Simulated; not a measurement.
# TePd3O6, B3LYP5: a self-consistent calculation at fixed positions

Program: an electronic-structure code (development build), plane waves with its own PAW datasets. The cell is a known structure type with other elements put in, then strained and with its atoms displaced. It was generated, and needn't be a real material.

## Input

Lengths are in Å, energies in eV and positions fractional. Keys for the starting density, mixing and convergence are left out.

```yaml
crystal:
  lattice:
    - [5.32215, -0.061478, 0.052033]
    - [-2.714317, 4.538892, -0.047377]
    - [-2.632071, 1.511295, 4.673531]
  atoms:
    - { symbol: Te, position: [0.120567, 0.861945, 0.425538] }
    - { symbol: Pd, position: [0.652625, 0.358481, 0.945207] }
    - { symbol: Pd, position: [0.340233, 0.643282, 0.063252] }
    - { symbol: O, position: [0.433242, 0.260089, 0.250233] }
    - { symbol: O, position: [0.7533, 0.94081, 0.236286] }
    - { symbol: O, position: [0.05054, 0.561618, 0.244987] }
    - { symbol: Pd, position: [0.886868, 0.185669, 0.555624] }
    - { symbol: O, position: [0.566816, 0.745285, 0.779405] }
    - { symbol: O, position: [0.246064, 0.071847, 0.764125] }
    - { symbol: O, position: [0.942291, 0.426696, 0.765873] }
kpoints:
  mp_grid: { grid: [3, 3, 2], shift: [0, 0, 0] }
magnetization:
  spin_polarized: false
scf:
  occupations: { method: fermi_dirac }
hamiltonian:
  pseudopotentials: { kind: paw }
  xc: b3lyp5
basis:
  ecutwfc: 420
```

## Result

The hybrid ran on the mesh above. Its free energy and density were then corrected to a 4×4×4 mesh, by adding the change that a BLYP run showed between the two meshes.

- Free energy: -31326.6221 eV per cell, -3132.6622 eV per atom (its zero depends on the PAW datasets)
- Valence electrons: 106
- k-points at the start of the run: 10
- Spin: not polarised

Electrons near each atom are the smooth valence density's integral over a sphere (radii in Å: Te 1.40, Pd 1.40, O 0.95). The spheres may overlap, only waves up to 11 Å⁻¹ are summed, and the values aren't ionic charges.

| Atom | Electrons |
|---|---|
| Te 1 | 14.38 |
| Pd 2 | 17.61 |
| Pd 3 | 17.68 |
| O 4 | 5.73 |
| O 5 | 5.80 |
| O 6 | 5.79 |
| Pd 7 | 17.68 |
| O 8 | 5.61 |
| O 9 | 5.70 |
| O 10 | 5.73 |

Long-wave Fourier components of the smooth valence density, as its integral over the cell times exp(-iG·r), in electrons:

| h k l | d, Å | Re | Im |
|---|---|---|---|
| 0 0 1 | 4.706 | 5.27 | -1.21 |
| 1 -1 -1 | 4.371 | -2.42 | -1.41 |
| 1 0 0 | 4.334 | 3.93 | 1.10 |
| 0 1 0 | 4.305 | -5.05 | -4.79 |
| 1 -1 0 | 3.910 | -14.1 | 2.12 |
| 1 0 -1 | 3.795 | -18.8 | -1.33 |
| 0 1 1 | 3.783 | -13.0 | 3.98 |
| 1 0 1 | 2.802 | -34.3 | -0.80 |
| 0 1 -1 | 2.791 | -32.4 | 4.65 |
| 1 -1 -2 | 2.778 | -33.7 | -0.68 |
| 2 -1 -1 | 2.660 | 26.4 | 0.86 |
| 1 -2 -1 | 2.643 | 27.3 | 4.60 |
| 1 1 0 | 2.591 | 25.8 | -3.36 |
| 1 -1 1 | 2.434 | -2.55 | -1.76 |

This state isn't known to be the ground state.
